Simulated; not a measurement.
# Si4Nb4Rh4, RPBE: a self-consistent calculation at fixed positions

Program: an electronic-structure code (development build), plane waves with its own PAW datasets. The cell is a known structure type with other elements put in, at an estimated volume. It was generated, and needn't be a real material.

## Input

Lengths are in Å, energies in eV and positions fractional. Keys for the starting density, mixing and convergence are left out.

```yaml
crystal:
  lattice:
    - [6.45993321, 0.0, 0.0]
    - [0.0, 3.82275037, 0.0]
    - [0.0, 0.0, 7.33059889]
  atoms:
    - { symbol: Si, position: [0.7296, 0.25, 0.3745] }
    - { symbol: Si, position: [0.7704, 0.75, 0.8745] }
    - { symbol: Si, position: [0.2296, 0.25, 0.1255] }
    - { symbol: Si, position: [0.2704, 0.75, 0.6255] }
    - { symbol: Nb, position: [0.976, 0.25, 0.6723] }
    - { symbol: Nb, position: [0.524, 0.75, 0.1723] }
    - { symbol: Nb, position: [0.476, 0.25, 0.8277] }
    - { symbol: Nb, position: [0.024, 0.75, 0.3277] }
    - { symbol: Rh, position: [0.35432, 0.25, 0.43691] }
    - { symbol: Rh, position: [0.14568, 0.75, 0.93691] }
    - { symbol: Rh, position: [0.85432, 0.25, 0.06309] }
    - { symbol: Rh, position: [0.64568, 0.75, 0.56309] }
kpoints:
  mp_grid: { grid: [3, 5, 3], shift: [0.5, 0.0, 0.5] }
magnetization:
  spin_polarized: false
scf:
  occupations: { method: methfessel_paxton, width: 0.0129 }
  lower_state_search: "off"
hamiltonian:
  pseudopotentials: { kind: paw }
  xc: rpbe
basis:
  ecutwfc: 420
```

## Result

- Free energy: -46444.1451 eV per cell, -3870.3454 eV per atom (its zero depends on the PAW datasets)
- Energy extrapolated to zero smearing: -46444.1452 eV per cell
- Valence electrons: 136
- k-points at the start of the run: 12
- Spin: not polarised

Electrons near each atom are the smooth valence density's integral over a sphere (radii in Å: Si 1.40, Nb 1.40, Rh 1.40). The spheres may overlap, only waves up to 11 Å⁻¹ are summed, and the values aren't ionic charges.

| Atom | Electrons |
|---|---|
| Si 1 | 3.98 |
| Si 2 | 3.98 |
| Si 3 | 3.98 |
| Si 4 | 3.98 |
| Nb 5 | 11.26 |
| Nb 6 | 11.26 |
| Nb 7 | 11.26 |
| Nb 8 | 11.26 |
| Rh 9 | 16.61 |
| Rh 10 | 16.61 |
| Rh 11 | 16.61 |
| Rh 12 | 16.61 |

Long-wave Fourier components of the smooth valence density, as its integral over the cell times exp(-iG·r), in electrons:

| h k l | d, Å | Re | Im |
|---|---|---|---|
| 1 0 1 | 4.847 | 14.2 | 0.00 |
| 1 0 -1 | 4.847 | 14.2 | 0.00 |
| 0 0 2 | 3.665 | 16.4 | 0.00 |
| 0 1 1 | 3.390 | 4.64 | 0.00 |
| 0 1 -1 | 3.390 | -4.64 | 0.00 |
| 2 0 0 | 3.230 | 11.0 | 0.00 |
| 1 0 2 | 3.188 | 23.9 | 0.00 |
| 1 0 -2 | 3.188 | -23.9 | 0.00 |
| 1 1 1 | 3.002 | 26.4 | 0.00 |
| 1 1 -1 | 3.002 | 26.4 | 0.00 |
| 1 -1 1 | 3.002 | -26.4 | 0.00 |
| 1 -1 -1 | 3.002 | -26.4 | 0.00 |
| 2 0 1 | 2.956 | 8.10 | 0.00 |
| 2 0 -1 | 2.956 | -8.10 | 0.00 |

This state isn't known to be the ground state.
